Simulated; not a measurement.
# YbIr2Ga2, r2SCAN: a self-consistent calculation at fixed positions

Program: an electronic-structure code (development build), plane waves with its own PAW datasets. The cell is a known structure type with other elements put in, at an estimated volume. It was generated, and needn't be a real material.

## Input

Lengths are in Å, energies in eV and positions fractional. Keys for the starting density, mixing and convergence are left out.

```yaml
crystal:
  lattice:
    - [0.0, 4.237574, 0.0]
    - [4.237574, 0.0, 0.0]
    - [2.118787, 2.118787, -4.950907]
  atoms:
    - { symbol: Yb, position: [0.0, 0.0, 0.0] }
    - { symbol: Ir, position: [0.75, 0.25, 0.5] }
    - { symbol: Ir, position: [0.25, 0.75, 0.5] }
    - { symbol: Ga, position: [0.375, 0.375, 0.25] }
    - { symbol: Ga, position: [0.625, 0.625, 0.75] }
kpoints:
  mp_grid: { grid: [5, 5, 4], shift: [0.5, 0.5, 0.0] }
magnetization:
  spin_polarized: false
scf:
  occupations: { method: gaussian, width: 0.1271 }
  lower_state_search: standard
hamiltonian:
  pseudopotentials: { kind: paw }
  xc: r2scan
basis:
  ecutwfc: 500
```

## Result

- Free energy: -45287.3764 eV per cell, -9057.4753 eV per atom (its zero depends on the PAW datasets)
- Energy extrapolated to zero smearing: -45287.3604 eV per cell
- Valence electrons: 84
- k-points at the start of the run: 33
- Spin: not polarised

Electrons near each atom are the smooth valence density's integral over a sphere (radii in Å: Yb 1.40, Ir 1.40, Ga 1.40). The spheres may overlap, only waves up to 11 Å⁻¹ are summed, and the values aren't ionic charges.

| Atom | Electrons |
|---|---|
| Yb 1 | 21.94 |
| Ir 2 | 16.16 |
| Ir 3 | 16.16 |
| Ga 4 | 12.72 |
| Ga 5 | 12.72 |

Long-wave Fourier components of the smooth valence density, as its integral over the cell times exp(-iG·r), in electrons:

| h k l | d, Å | Re | Im |
|---|---|---|---|
| 0 0 1 | 4.951 | -7.47 | 0.00 |
| 0 1 0 | 3.896 | 4.13 | 0.00 |
| 0 1 1 | 3.896 | 4.13 | 0.00 |
| 1 0 0 | 3.896 | 4.13 | 0.00 |
| 1 0 1 | 3.896 | 4.13 | 0.00 |
| 1 1 1 | 2.996 | 14.7 | 0.00 |
| 1 -1 0 | 2.996 | 14.7 | 0.00 |
| 0 1 2 | 2.604 | 26.8 | 0.00 |
| 0 1 -1 | 2.604 | 26.8 | 0.00 |
| 1 0 2 | 2.604 | 26.8 | 0.00 |
| 1 0 -1 | 2.604 | 26.8 | 0.00 |
| 1 1 0 | 2.563 | 31.5 | 0.00 |
| 1 1 2 | 2.563 | 31.5 | 0.00 |
| 1 -1 1 | 2.563 | 31.5 | 0.00 |

This state isn't known to be the ground state.
